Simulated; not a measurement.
# NCH2, a composed functional: a self-consistent calculation at fixed positions

Program: an electronic-structure code (development build), plane waves with its own PAW datasets. The system is an isolated atom, molecule or cluster in a periodic box.

## Input

Lengths are in Å, energies in eV and positions fractional. Keys for the starting density, mixing and convergence are left out.

```yaml
crystal:
  lattice:
    - [10.677779, 0.0, 0.0]
    - [0.0, 9.423457, 0.0]
    - [0.0, 0.0, 9.578475]
  atoms:
    - { symbol: "N", position: [0.438960363, 0.545708739, 0.536103387] }
    - { symbol: C, position: [0.545274004, 0.494795332, 0.557436417], spin: 1.0 }
    - { symbol: H, position: [0.400212107, 0.541076766, 0.442563583] }
    - { symbol: H, position: [0.599787893, 0.454291261, 0.473795604] }
kpoints:
  mp_grid: { grid: [1, 1, 1], shift: [0.0, 0.0, 0.0] }
magnetization:
  spin_polarized: true
scf:
  occupations: { method: gaussian, width: 0.015 }
hamiltonian:
  pseudopotentials: { kind: paw }
  xc:
    exchange: { pbe: { weight: 1.0, kappa: 0.595, mu: 0.1864 } }
    correlation: pbe
basis:
  ecutwfc: 420
```

## Result

- Free energy: -658.2903 eV per cell, -164.5726 eV per atom (its zero depends on the PAW datasets)
- Energy extrapolated to zero smearing: -658.2903 eV per cell
- Valence electrons: 11
- k-points at the start of the run: 1
- Spin: collinear
- Total spin moment of the cell: about 1.0 μB

Electrons near each atom are the smooth valence density's integral over a sphere (radii in Å: N 1.02, C 1.06, H 0.66). The spheres may overlap, only waves up to 11 Å⁻¹ are summed, and the values aren't ionic charges. The spin moments are the program's own, from other spheres that don't overlap.

| Atom | Electrons | Spin moment, μB |
|---|---|---|
| N 1 | 5.42 | 0.05 |
| C 2 | 4.48 | 0.12 |
| H 3 | 0.99 | 0.03 |
| H 4 | 0.88 | 0.05 |

Long-wave Fourier components of the smooth valence density, as its integral over the cell times exp(-iG·r), in electrons:

| h k l | d, Å | Re | Im |
|---|---|---|---|
| 1 0 0 | 10.678 | -9.71 | -0.76 |
| 0 0 1 | 9.579 | -9.99 | 2.16 |
| 0 1 0 | 9.424 | -10.2 | 1.27 |
| 1 0 1 | 7.130 | 8.81 | -1.22 |
| 1 0 -1 | 7.130 | 8.84 | 2.72 |
| 1 1 0 | 7.065 | 9.78 | -0.47 |
| 1 -1 0 | 7.065 | 8.16 | 1.79 |
| 0 1 1 | 6.718 | 8.98 | -3.17 |
| 0 1 -1 | 6.718 | 9.49 | 0.82 |
| 1 1 1 | 5.686 | -8.67 | 2.30 |
| 1 1 -1 | 5.686 | -9.17 | -1.52 |
| 1 -1 1 | 5.686 | -7.62 | 0.03 |
| 1 -1 -1 | 5.686 | -7.22 | -3.44 |
| 2 0 0 | 5.339 | 6.50 | 1.27 |

This state isn't known to be the ground state.
